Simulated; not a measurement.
# Li10Al10O20, a composed functional: a self-consistent calculation at fixed positions

Program: an electronic-structure code (development build), plane waves with its own PAW datasets. The cell is a slab in vacuum. It was generated, and needn't be a real material.

## Input

Lengths are in Å, energies in eV and positions fractional. Keys for the starting density, mixing and convergence are left out.

```yaml
crystal:
  lattice:
    - [4.948995, 0.0, 0.0]
    - [-1.620427, 4.727258, 0.0]
    - [0.0, 0.0, 29.72419906]
  atoms:
    - { symbol: Li, position: [0.276935, 0.035167, 0.29098253] }
    - { symbol: Li, position: [0.750587, 0.994126, 0.32498357] }
    - { symbol: Li, position: [0.301859, 0.017779, 0.37926362] }
    - { symbol: Li, position: [0.770245, 0.014105, 0.43566139] }
    - { symbol: Li, position: [0.309781, 0.016088, 0.47466049] }
    - { symbol: Li, position: [0.777491, 0.965339, 0.52663628] }
    - { symbol: Li, position: [0.278014, 0.056471, 0.57799984] }
    - { symbol: Li, position: [0.825078, 0.008981, 0.62497922] }
    - { symbol: Li, position: [0.295704, 0.067541, 0.66894678] }
    - { symbol: Li, position: [0.787714, 0.053566, 0.71290119] }
    - { symbol: Al, position: [0.722026, 0.440318, 0.28596229] }
    - { symbol: Al, position: [0.297715, 0.509632, 0.32702405] }
    - { symbol: Al, position: [0.798173, 0.505104, 0.37868838] }
    - { symbol: Al, position: [0.254621, 0.52323, 0.42526673] }
    - { symbol: Al, position: [0.780531, 0.553652, 0.48121663] }
    - { symbol: Al, position: [0.238469, 0.526283, 0.5146942] }
    - { symbol: Al, position: [0.858837, 0.545645, 0.57968941] }
    - { symbol: Al, position: [0.276241, 0.468217, 0.61763417] }
    - { symbol: Al, position: [0.826731, 0.610777, 0.6665439] }
    - { symbol: Al, position: [0.310135, 0.523256, 0.71112533] }
    - { symbol: O, position: [0.481193, 0.784695, 0.28613651] }
    - { symbol: O, position: [0.012319, 0.739484, 0.33480957] }
    - { symbol: O, position: [0.474142, 0.707419, 0.36949926] }
    - { symbol: O, position: [0.035017, 0.709331, 0.42642872] }
    - { symbol: O, position: [0.52349, 0.773503, 0.47414524] }
    - { symbol: O, position: [0.041361, 0.719698, 0.52105558] }
    - { symbol: O, position: [0.56854, 0.76684, 0.57299439] }
    - { symbol: O, position: [0.063035, 0.772523, 0.61634644] }
    - { symbol: O, position: [0.53702, 0.750618, 0.66019731] }
    - { symbol: O, position: [0.0868, 0.798783, 0.71403771] }
    - { symbol: O, position: [0.969082, 0.306511, 0.2903588] }
    - { symbol: O, position: [0.571604, 0.308804, 0.3314863] }
    - { symbol: O, position: [0.055003, 0.346163, 0.37181996] }
    - { symbol: O, position: [0.520976, 0.314996, 0.42456658] }
    - { symbol: O, position: [0.042695, 0.316983, 0.47313034] }
    - { symbol: O, position: [0.562845, 0.291652, 0.53256129] }
    - { symbol: O, position: [0.073758, 0.321935, 0.56844585] }
    - { symbol: O, position: [0.52981, 0.289495, 0.62841918] }
    - { symbol: O, position: [0.116005, 0.402429, 0.66554462] }
    - { symbol: O, position: [0.620465, 0.3325, 0.71147459] }
kpoints:
  mp_grid: { grid: [4, 4, 1], shift: [0.0, 0.0, 0.0] }
magnetization:
  spin_polarized: false
scf:
  occupations: { method: fermi_dirac }
  lower_state_search: "off"
hamiltonian:
  pseudopotentials: { kind: paw }
  xc: { exchange: r2scan, correlation: pbe }
efield:
  axis: 3
  dipole_correction: true
  amplitude: 0.299
basis:
  ecutwfc: 500
```

## Result

- Free energy: -18869.5433 eV per cell, -471.7386 eV per atom (its zero depends on the PAW datasets)
- Energy extrapolated to zero smearing: -18869.5339 eV per cell
- Valence electrons: 180
- k-points at the start of the run: 10
- Spin: not polarised

Electrons near each atom are the smooth valence density's integral over a sphere (radii in Å: Li 1.40, Al 1.40, O 0.95). The spheres may overlap, only waves up to 11 Å⁻¹ are summed, and the values aren't ionic charges.

| Atom | Electrons |
|---|---|
| Li 1 | 3.44 |
| Li 2 | 4.16 |
| Li 3 | 3.38 |
| Li 4 | 3.47 |
| Li 5 | 3.51 |
| Li 6 | 3.75 |
| Li 7 | 3.89 |
| Li 8 | 3.68 |
| Li 9 | 4.07 |
| Li 10 | 3.14 |
| Al 11 | 4.58 |
| Al 12 | 4.67 |
| Al 13 | 4.27 |
| Al 14 | 4.37 |
| Al 15 | 3.40 |
| Al 16 | 4.73 |
| Al 17 | 3.99 |
| Al 18 | 4.80 |
| Al 19 | 3.70 |
| Al 20 | 3.20 |
| O 21 | 5.71 |
| O 22 | 5.84 |
| O 23 | 5.94 |
| O 24 | 5.97 |
| O 25 | 5.88 |
| O 26 | 6.07 |
| O 27 | 5.75 |
| O 28 | 5.98 |
| O 29 | 5.89 |
| O 30 | 5.72 |
| O 31 | 5.91 |
| O 32 | 6.05 |
| O 33 | 6.00 |
| O 34 | 5.83 |
| O 35 | 5.96 |
| O 36 | 5.72 |
| O 37 | 5.96 |
| O 38 | 5.87 |
| O 39 | 6.09 |
| O 40 | 5.71 |

Long-wave Fourier components of the smooth valence density, as its integral over the cell times exp(-iG·r), in electrons:

| h k l | d, Å | Re | Im |
|---|---|---|---|
| 0 0 1 | 29.724 | -119 | -0.69 |
| 0 0 2 | 14.862 | 6.11 | -0.28 |
| 0 0 3 | 9.908 | 43.7 | 2.37 |
| 0 0 4 | 7.431 | -12.4 | -3.20 |
| 0 0 5 | 5.945 | -23.8 | 1.19 |
| 0 0 6 | 4.954 | 14.9 | 2.32 |
| 0 1 0 | 4.727 | -13.6 | 4.37 |
| 1 0 0 | 4.682 | -0.85 | -3.71 |
| 0 1 1 | 4.669 | 9.14 | -1.93 |
| 0 1 -1 | 4.669 | 10.5 | -5.12 |
| 1 0 1 | 4.625 | 0.36 | 3.87 |
| 1 0 -1 | 4.625 | -0.46 | 3.08 |
| 0 1 2 | 4.505 | -1.07 | -1.56 |
| 0 1 -2 | 4.505 | -2.10 | 5.09 |

This state isn't known to be the ground state.
